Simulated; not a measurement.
# Au4Pb2P4CsSi2Re2, r2SCAN: a self-consistent calculation at fixed positions

Program: an electronic-structure code (development build), plane waves with its own PAW datasets. The cell is a stack of two films. It was generated, and needn't be a real material.

## Input

Lengths are in Å, energies in eV and positions fractional. Keys for the starting density, mixing and convergence are left out.

```yaml
crystal:
  lattice:
    - [5.976899, -0.074163, 0.02022]
    - [1.283365, -3.561657, 0.036776]
    - [0.051753, -0.138473, 15.437787]
  atoms:
    - { symbol: Au, position: [0.614741, 0.182373, 0.240858] }
    - { symbol: Au, position: [0.504622, 0.736555, 0.559639] }
    - { symbol: Au, position: [0.050891, 0.955479, 0.396224] }
    - { symbol: Au, position: [0.05584, 0.959597, 0.097855] }
    - { symbol: Pb, position: [0.104951, 0.443457, 0.244613] }
    - { symbol: Pb, position: [0.010016, 0.486632, 0.55053] }
    - { symbol: P, position: [0.646908, 0.161683, 0.372584] }
    - { symbol: P, position: [0.458453, 0.750284, 0.062343] }
    - { symbol: P, position: [0.462095, 0.748124, 0.43045] }
    - { symbol: P, position: [0.65604, 0.163066, 0.113971] }
    - { symbol: Cs, position: [0.025763, 0.968926, 0.865821] }
    - { symbol: Si, position: [0.066075, 0.452293, 0.679756] }
    - { symbol: Si, position: [0.685863, 0.630645, 0.742868] }
    - { symbol: Re, position: [0.454889, 0.229726, 0.788578] }
    - { symbol: Re, position: [0.615061, 0.640379, 0.943386] }
kpoints:
  mp_grid: { grid: [3, 5, 2], shift: [0.5, 0.0, 0.5] }
magnetization:
  spin_polarized: false
scf:
  occupations: { method: fermi_dirac, width: 0.1491 }
  lower_state_search: "off"
hamiltonian:
  pseudopotentials: { kind: paw }
  xc: r2scan
basis:
  ecutwfc: 500
```

## Result

- Free energy: -108243.4240 eV per cell, -7216.2283 eV per atom (its zero depends on the PAW datasets)
- Energy extrapolated to zero smearing: -108243.1587 eV per cell
- Valence electrons: 171
- k-points at the start of the run: 15
- Spin: not polarised

Electrons near each atom are the smooth valence density's integral over a sphere (radii in Å: Au 1.40, Pb 1.40, P 1.39, Cs 1.40, Si 1.40, Re 1.40). The spheres may overlap, only waves up to 11 Å⁻¹ are summed, and the values aren't ionic charges.

| Atom | Electrons |
|---|---|
| Au 1 | 18.67 |
| Au 2 | 18.13 |
| Au 3 | 18.07 |
| Au 4 | 18.09 |
| Pb 5 | 11.98 |
| Pb 6 | 12.43 |
| P 7 | 5.48 |
| P 8 | 5.47 |
| P 9 | 5.49 |
| P 10 | 5.81 |
| Cs 11 | 6.79 |
| Si 12 | 3.96 |
| Si 13 | 3.63 |
| Re 14 | 13.51 |
| Re 15 | 13.70 |

Long-wave Fourier components of the smooth valence density, as its integral over the cell times exp(-iG·r), in electrons:

| h k l | d, Å | Re | Im |
|---|---|---|---|
| 0 0 1 | 15.436 | -6.80 | -20.6 |
| 0 0 2 | 7.718 | 1.77 | -1.79 |
| 1 0 0 | 5.598 | -2.56 | 2.19 |
| 1 0 1 | 5.263 | -3.73 | -13.8 |
| 1 0 -1 | 5.262 | -4.91 | 27.1 |
| 0 0 3 | 5.145 | -18.4 | 9.57 |
| 1 0 2 | 4.532 | 4.17 | -2.57 |
| 1 0 -2 | 4.531 | 9.48 | 1.33 |
| 0 0 4 | 3.859 | 2.64 | -18.1 |
| 1 0 3 | 3.788 | -12.7 | -18.4 |
| 1 0 -3 | 3.788 | 19.3 | 26.7 |
| 1 1 0 | 3.624 | 15.0 | -2.14 |
| 0 1 0 | 3.545 | 12.1 | 4.43 |
| 1 1 1 | 3.542 | 26.3 | -12.6 |

This state isn't known to be the ground state.
